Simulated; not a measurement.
# Hg2F2Lu2Br2O2, a composed functional: a self-consistent calculation at fixed positions

Program: an electronic-structure code (development build), plane waves with its own PAW datasets. The cell is a stack of two films. It was generated, and needn't be a real material.

## Input

Lengths are in Å, energies in eV and positions fractional. Keys for the starting density, mixing and convergence are left out.

```yaml
crystal:
  lattice:
    - [3.427382, -0.000993, -0.006298]
    - [-0.001135, 3.908907, -0.008979]
    - [-0.028649, -0.035714, 15.55788]
  atoms:
    - { symbol: Hg, position: [0.917574, 0.055181, 0.152437] }
    - { symbol: Hg, position: [0.872097, 0.013243, 0.305491] }
    - { symbol: F, position: [0.412808, 0.498523, 0.033903] }
    - { symbol: F, position: [0.446234, 0.543376, 0.231121] }
    - { symbol: Lu, position: [0.598043, 0.932682, 0.59647] }
    - { symbol: Lu, position: [0.105419, 0.439282, 0.749863] }
    - { symbol: Br, position: [0.100606, 0.399853, 0.474911] }
    - { symbol: Br, position: [0.622883, 0.935296, 0.864034] }
    - { symbol: O, position: [0.635323, 0.408478, 0.667801] }
    - { symbol: O, position: [0.130248, 0.940038, 0.682376] }
kpoints:
  mp_grid: { grid: [5, 5, 2], shift: [0.0, 0.5, 0.0] }
magnetization:
  spin_polarized: false
scf:
  occupations: { method: fermi_dirac }
  lower_state_search: "off"
hamiltonian:
  pseudopotentials: { kind: paw }
  xc: { exchange: r2scan, correlation: pbesol }
basis:
  ecutwfc: 500
```

## Result

- Free energy: -65564.4438 eV per cell, -6556.4444 eV per atom (its zero depends on the PAW datasets)
- Energy extrapolated to zero smearing: -65564.4360 eV per cell
- Valence electrons: 130
- k-points at the start of the run: 26
- Spin: not polarised

Electrons near each atom are the smooth valence density's integral over a sphere (radii in Å: Hg 1.40, F 0.96, Lu 1.40, Br 1.40, O 0.95). The spheres may overlap, only waves up to 11 Å⁻¹ are summed, and the values aren't ionic charges.

| Atom | Electrons |
|---|---|
| Hg 1 | 18.36 |
| Hg 2 | 18.57 |
| F 3 | 6.56 |
| F 4 | 6.66 |
| Lu 5 | 23.01 |
| Lu 6 | 23.04 |
| Br 7 | 6.14 |
| Br 8 | 6.11 |
| O 9 | 5.86 |
| O 10 | 5.85 |

Long-wave Fourier components of the smooth valence density, as its integral over the cell times exp(-iG·r), in electrons:

| h k l | d, Å | Re | Im |
|---|---|---|---|
| 0 0 1 | 15.558 | -15.5 | 10.3 |
| 0 0 2 | 7.779 | -37.6 | -33.0 |
| 0 0 3 | 5.186 | 8.82 | 4.44 |
| 0 1 0 | 3.909 | 17.2 | -5.67 |
| 0 0 4 | 3.889 | 1.97 | -8.64 |
| 0 1 -1 | 3.795 | -10.5 | 17.0 |
| 0 1 1 | 3.787 | -14.2 | -26.3 |
| 0 1 -2 | 3.499 | 1.76 | 21.1 |
| 0 1 2 | 3.486 | 5.91 | -4.42 |
| 1 0 0 | 3.427 | 10.8 | 11.5 |
| 1 0 -1 | 3.350 | -9.18 | 0.10 |
| 1 0 1 | 3.345 | 21.2 | -16.2 |
| 1 0 -2 | 3.141 | -33.4 | -8.18 |
| 1 0 2 | 3.132 | -19.9 | 13.3 |

This state isn't known to be the ground state.
